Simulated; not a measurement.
# Cs3F6Y, PBE: a self-consistent calculation at fixed positions

Program: an electronic-structure code (development build), plane waves with its own PAW datasets. The cell is disordered. It was generated, and needn't be a real material.

## Input

Lengths are in Å, energies in eV and positions fractional. Keys for the starting density, mixing and convergence are left out.

```yaml
crystal:
  lattice:
    - [6.345271, -0.432197, 0.499653]
    - [0.402318, 5.629485, -0.372485]
    - [-1.473801, -0.54819, 6.359591]
  atoms:
    - { symbol: Cs, position: [0.952951, 0.669563, 0.410947] }
    - { symbol: Cs, position: [0.479784, 0.407517, 0.606477] }
    - { symbol: F, position: [0.249922, 0.940271, 0.809696] }
    - { symbol: F, position: [0.318204, 0.9444, 0.57131] }
    - { symbol: F, position: [0.123267, 0.257803, 0.958694] }
    - { symbol: F, position: [0.315685, 0.018114, 0.313083] }
    - { symbol: F, position: [0.139026, 0.67274, 0.820491] }
    - { symbol: F, position: [0.814, 0.599881, 0.928263] }
    - { symbol: "Y", position: [0.395151, 0.623995, 0.126369] }
    - { symbol: Cs, position: [0.737071, 0.08754, 0.038618] }
kpoints:
  mp_grid: { grid: [3, 3, 3], shift: [0.0, 0.0, 0.5] }
magnetization:
  spin_polarized: false
scf:
  occupations: { method: fermi_dirac }
  lower_state_search: "off"
hamiltonian:
  pseudopotentials: { kind: paw }
  xc: pbe
basis:
  ecutwfc: 420
```

## Result

- Free energy: -25707.3504 eV per cell, -2570.7350 eV per atom (its zero depends on the PAW datasets)
- Energy extrapolated to zero smearing: -25707.2266 eV per cell
- Valence electrons: 80
- k-points at the start of the run: 14
- Spin: not polarised

Electrons near each atom are the smooth valence density's integral over a sphere (radii in Å: Cs 1.40, F 0.96, Y 1.40). The spheres may overlap, only waves up to 11 Å⁻¹ are summed, and the values aren't ionic charges.

| Atom | Electrons |
|---|---|
| Cs 1 | 6.71 |
| Cs 2 | 6.72 |
| F 3 | 6.63 |
| F 4 | 6.65 |
| F 5 | 6.61 |
| F 6 | 6.65 |
| F 7 | 6.67 |
| F 8 | 6.63 |
| Y 9 | 8.65 |
| Cs 10 | 6.70 |

Long-wave Fourier components of the smooth valence density, as its integral over the cell times exp(-iG·r), in electrons:

| h k l | d, Å | Re | Im |
|---|---|---|---|
| 0 0 1 | 6.396 | 11.2 | 6.47 |
| 1 0 0 | 6.313 | -1.37 | -20.3 |
| 0 1 0 | 5.578 | 1.11 | 11.6 |
| 1 0 -1 | 4.857 | 1.92 | -0.04 |
| 0 1 -1 | 4.597 | -3.91 | -0.45 |
| 1 -1 0 | 4.234 | -7.48 | -15.2 |
| 1 0 1 | 4.200 | 12.6 | 10.7 |
| 1 1 0 | 4.128 | 0.04 | -9.29 |
| 0 1 1 | 3.897 | -8.29 | -3.27 |
| 1 1 -1 | 3.871 | 0.17 | -2.67 |
| 1 -1 1 | 3.578 | 10.5 | 11.5 |
| 1 -1 -1 | 3.485 | -5.72 | 17.6 |
| 0 0 2 | 3.198 | 5.41 | 7.85 |
| 1 1 1 | 3.170 | 0.31 | 1.16 |

This state isn't known to be the ground state.
